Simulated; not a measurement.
# Nb4Pt4Ge4, a composed functional: a self-consistent calculation at fixed positions

Program: an electronic-structure code (development build), plane waves with its own PAW datasets. The cell is a known structure type with other elements put in, at an estimated volume. It was generated, and needn't be a real material.

## Input

Lengths are in Å, energies in eV and positions fractional. Keys for the starting density, mixing and convergence are left out.

```yaml
crystal:
  lattice:
    - [6.600898, 0.0, 0.0]
    - [0.0, 3.930062, 0.0]
    - [0.0, 0.0, 7.57389]
  atoms:
    - { symbol: Nb, position: [0.0264, 0.25, 0.1687] }
    - { symbol: Nb, position: [0.4736, 0.75, 0.6687] }
    - { symbol: Nb, position: [0.5264, 0.25, 0.3313] }
    - { symbol: Nb, position: [0.9736, 0.75, 0.8313] }
    - { symbol: Pt, position: [0.1506, 0.25, 0.5637] }
    - { symbol: Pt, position: [0.3494, 0.75, 0.0637] }
    - { symbol: Pt, position: [0.6506, 0.25, 0.9363] }
    - { symbol: Pt, position: [0.8494, 0.75, 0.4363] }
    - { symbol: Ge, position: [0.7706, 0.25, 0.6308] }
    - { symbol: Ge, position: [0.7294, 0.75, 0.1308] }
    - { symbol: Ge, position: [0.2706, 0.25, 0.8692] }
    - { symbol: Ge, position: [0.2294, 0.75, 0.3692] }
kpoints:
  mp_grid: { grid: [3, 5, 3], shift: [0.0, 0.0, 0.0] }
magnetization:
  spin_polarized: false
scf:
  occupations: { method: tetrahedron }
  lower_state_search: "off"
hamiltonian:
  pseudopotentials: { kind: paw }
  xc: { exchange: r2scan, correlation: pbe }
basis:
  ecutwfc: 500
```

## Result

- Free energy: -85607.8152 eV per cell, -7133.9846 eV per atom (its zero depends on the PAW datasets)
- Valence electrons: 180
- k-points at the start of the run: 12
- Spin: not polarised

Electrons near each atom are the smooth valence density's integral over a sphere (radii in Å: Nb 1.40, Pt 1.40, Ge 1.40). The spheres may overlap, only waves up to 11 Å⁻¹ are summed, and the values aren't ionic charges.

| Atom | Electrons |
|---|---|
| Nb 1 | 11.15 |
| Nb 2 | 11.15 |
| Nb 3 | 11.15 |
| Nb 4 | 11.15 |
| Pt 5 | 17.29 |
| Pt 6 | 17.29 |
| Pt 7 | 17.29 |
| Pt 8 | 17.29 |
| Ge 9 | 13.54 |
| Ge 10 | 13.54 |
| Ge 11 | 13.54 |
| Ge 12 | 13.54 |

Long-wave Fourier components of the smooth valence density, as its integral over the cell times exp(-iG·r), in electrons:

| h k l | d, Å | Re | Im |
|---|---|---|---|
| 1 0 1 | 4.976 | -16.8 | 0.00 |
| 1 0 -1 | 4.976 | -16.8 | 0.00 |
| 0 0 2 | 3.787 | 15.6 | 0.00 |
| 0 1 1 | 3.488 | 22.6 | 0.00 |
| 0 1 -1 | 3.488 | -22.6 | 0.00 |
| 2 0 0 | 3.300 | -26.3 | 0.00 |
| 1 0 2 | 3.285 | 8.57 | 0.00 |
| 1 0 -2 | 3.285 | -8.57 | 0.00 |
| 1 1 1 | 3.084 | 4.57 | 0.00 |
| 1 1 -1 | 3.084 | 4.57 | 0.00 |
| 1 -1 1 | 3.084 | -4.57 | 0.00 |
| 1 -1 -1 | 3.084 | -4.57 | 0.00 |
| 2 0 1 | 3.026 | 1.27 | 0.00 |
| 2 0 -1 | 3.026 | -1.27 | 0.00 |

This state isn't known to be the ground state.
